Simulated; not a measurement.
# Se2CrK, PBE: a self-consistent calculation at fixed positions

Program: an electronic-structure code (development build), plane waves with its own PAW datasets. The cell matches entry 4004049 of the Crystallography Open Database, at 0.993 times its volume per atom.

## Input

Lengths are in Å, energies in eV and positions fractional. Keys for the starting density, mixing and convergence are left out.

```yaml
crystal:
  lattice:
    - [0.0, 3.792628, 0.0]
    - [3.284826, -1.896314, 0.0]
    - [-1.093369, 1.896314, -7.37553]
  atoms:
    - { symbol: Se, position: [0.77273, 0.72715, 0.18169] }
    - { symbol: Se, position: [0.22727, 0.27285, 0.81831] }
    - { symbol: Cr, position: [0.5, 0.0, 0.0] }
    - { symbol: K, position: [0.0, 0.5, 0.5] }
kpoints:
  mp_grid: { grid: [6, 6, 3], shift: [0.5, 0.5, 0.5] }
magnetization:
  spin_polarized: false
scf:
  occupations: { method: cold, width: 0.1365 }
  lower_state_search: "off"
hamiltonian:
  pseudopotentials: { kind: paw }
  xc: pbe
basis:
  ecutwfc: 420
```

## Result

- Free energy: -15855.4851 eV per cell, -3963.8713 eV per atom (its zero depends on the PAW datasets)
- Energy extrapolated to zero smearing: -15855.4772 eV per cell
- Valence electrons: 55
- k-points at the start of the run: 54
- Spin: not polarised

Electrons near each atom are the smooth valence density's integral over a sphere (radii in Å: Se 1.40, Cr 1.40, K 1.40). The spheres may overlap, only waves up to 11 Å⁻¹ are summed, and the values aren't ionic charges.

| Atom | Electrons |
|---|---|
| Se 1 | 15.07 |
| Se 2 | 15.07 |
| Cr 3 | 13.27 |
| K 4 | 7.89 |

Long-wave Fourier components of the smooth valence density, as its integral over the cell times exp(-iG·r), in electrons:

| h k l | d, Å | Re | Im |
|---|---|---|---|
| 0 0 1 | 7.375 | 17.5 | 0.00 |
| 0 0 2 | 3.688 | 0.22 | 0.00 |
| 0 1 0 | 3.249 | 1.16 | 0.00 |
| 1 0 0 | 3.249 | -1.17 | 0.00 |
| 1 -1 1 | 3.249 | -1.18 | 0.00 |
| 1 0 1 | 3.149 | 6.68 | 0.00 |
| 1 -1 0 | 3.149 | 6.68 | 0.00 |
| 0 1 -1 | 3.149 | -6.68 | 0.00 |
| 0 1 1 | 2.825 | 31.3 | 0.00 |
| 1 0 -1 | 2.824 | -31.3 | 0.00 |
| 1 -1 2 | 2.824 | -31.3 | 0.00 |
| 1 0 2 | 2.638 | 8.93 | 0.00 |
| 1 -1 -1 | 2.638 | 8.92 | 0.00 |
| 0 1 -2 | 2.637 | -8.92 | 0.00 |

This state isn't known to be the ground state.
